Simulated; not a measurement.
# Ge4Zr2, PBE +U: a self-consistent calculation at fixed positions

Program: an electronic-structure code (development build), plane waves with its own PAW datasets. The cell is strained, with displaced atoms. It was generated, and needn't be a real material.

## Input

Lengths are in Å, energies in eV and positions fractional. Keys for the starting density, mixing and convergence are left out.

```yaml
crystal:
  lattice:
    - [3.939871, -0.056723, 0.026542]
    - [2.082019, -7.647562, -0.011284]
    - [-0.026341, -0.012333, -3.91508]
  atoms:
    - { symbol: Ge, position: [0.753211, 0.52202, 0.770657] }
    - { symbol: Ge, position: [0.211338, 0.491643, 0.20259] }
    - { symbol: Zr, position: [0.104788, 0.79168, 0.712767] }
    - { symbol: Zr, position: [0.873441, 0.235464, 0.274016] }
    - { symbol: Ge, position: [0.424633, 0.120862, 0.755174] }
    - { symbol: Ge, position: [0.453993, 0.91669, 0.231704] }
kpoints:
  mp_grid: { grid: [5, 3, 5], shift: [0.0, 0.0, 0.0] }
magnetization:
  spin_polarized: false
scf:
  occupations: { method: tetrahedron }
  lower_state_search: "off"
hamiltonian:
  pseudopotentials: { kind: paw }
  xc: pbe
  hubbard:
    projectors: all-electron-ortho-atomic
    sites: [{ species: Zr, l: d, u_eff: 6.72 }]
basis:
  ecutwfc: 420
```

## Result

- Free energy: -25536.3103 eV per cell, -4256.0517 eV per atom (its zero depends on the PAW datasets)
- Valence electrons: 80
- k-points at the start of the run: 38
- Spin: not polarised

Electrons near each atom are the smooth valence density's integral over a sphere (radii in Å: Ge 1.40, Zr 1.40). The spheres may overlap, only waves up to 11 Å⁻¹ are summed, and the values aren't ionic charges.

| Atom | Electrons |
|---|---|
| Ge 1 | 13.12 |
| Ge 2 | 13.11 |
| Zr 3 | 9.83 |
| Zr 4 | 9.82 |
| Ge 5 | 13.17 |
| Ge 6 | 13.25 |

Eigenvalues of the Hubbard occupation matrices (for one spin):

- Zr 3 4d: 0.17 0.20 0.23 0.37 0.44
- Zr 4 4d: 0.20 0.22 0.29 0.36 0.37

Long-wave Fourier components of the smooth valence density, as its integral over the cell times exp(-iG·r), in electrons:

| h k l | d, Å | Re | Im |
|---|---|---|---|
| 0 1 0 | 7.617 | -1.59 | -1.66 |
| 0 0 1 | 3.915 | 3.37 | 0.30 |
| 1 1 0 | 3.840 | -11.3 | -5.51 |
| 0 2 0 | 3.808 | 13.7 | -0.92 |
| 1 0 0 | 3.786 | -6.36 | -7.03 |
| 0 1 1 | 3.491 | -6.20 | -0.73 |
| 0 1 -1 | 3.472 | -1.11 | 0.54 |
| 1 2 0 | 3.157 | -6.77 | -0.37 |
| 1 -1 0 | 3.069 | -19.6 | -8.08 |
| 1 1 -1 | 2.757 | -5.41 | 1.87 |
| 1 0 -1 | 2.742 | 7.16 | -0.71 |
| 0 2 1 | 2.739 | 23.3 | -3.29 |
| 1 1 1 | 2.726 | -1.62 | -0.85 |
| 0 2 -1 | 2.721 | -10.9 | 3.51 |

This state isn't known to be the ground state.
